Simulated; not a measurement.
# PNiHf, LDA: a self-consistent calculation at fixed positions

Program: an electronic-structure code (development build), plane waves with its own PAW datasets. The cell is a known structure type with other elements put in, at an estimated volume. It was generated, and needn't be a real material.

## Input

Lengths are in Å, energies in eV and positions fractional. Keys for the starting density, mixing and convergence are left out.

```yaml
crystal:
  lattice:
    - [1.891092, 3.275468, 0.0]
    - [-1.891092, 3.275468, 0.0]
    - [0.0, 0.0, 6.132735]
  atoms:
    - { symbol: P, position: [0.3333, 0.3334, 0.226] }
    - { symbol: Ni, position: [0.3333, 0.3334, 0.631] }
    - { symbol: Hf, position: [0.0, 0.0, 0.0] }
kpoints:
  mp_grid: { grid: [6, 6, 3], shift: [0.0, 0.0, 0.5] }
magnetization:
  spin_polarized: false
scf:
  occupations: { method: fermi_dirac, width: 0.0416 }
  lower_state_search: "off"
hamiltonian:
  pseudopotentials: { kind: paw }
  xc: lda
basis:
  ecutwfc: 420
```

## Result

- Free energy: -21974.4702 eV per cell, -7324.8234 eV per atom (its zero depends on the PAW datasets)
- Energy extrapolated to zero smearing: -21974.4593 eV per cell
- Valence electrons: 49
- k-points at the start of the run: 34
- Spin: not polarised

Electrons near each atom are the smooth valence density's integral over a sphere (radii in Å: P 1.39, Ni 1.38, Hf 1.40). The spheres may overlap, only waves up to 11 Å⁻¹ are summed, and the values aren't ionic charges.

| Atom | Electrons |
|---|---|
| P 1 | 4.56 |
| Ni 2 | 17.10 |
| Hf 3 | 23.84 |

Long-wave Fourier components of the smooth valence density, as its integral over the cell times exp(-iG·r), in electrons:

| h k l | d, Å | Re | Im |
|---|---|---|---|
| 0 0 1 | 6.133 | 12.4 | 8.30 |
| 1 1 0 | 3.276 | 10.1 | 14.1 |
| 1 0 0 | 3.276 | 10.1 | -14.1 |
| 0 1 0 | 3.276 | 10.1 | -14.1 |
| 0 0 2 | 3.066 | 14.7 | -14.4 |
| 1 0 1 | 2.889 | 28.3 | 3.41 |
| 1 0 -1 | 2.889 | 14.2 | 11.6 |
| 1 1 1 | 2.889 | 14.2 | -11.6 |
| 1 1 -1 | 2.889 | 28.3 | -3.41 |
| 0 1 1 | 2.889 | 28.3 | 3.40 |
| 0 1 -1 | 2.889 | 14.2 | 11.6 |
| 1 0 2 | 2.239 | 4.41 | 7.06 |
| 1 0 -2 | 2.239 | 24.6 | -4.59 |
| 1 1 2 | 2.239 | 24.6 | 4.59 |

This state isn't known to be the ground state.
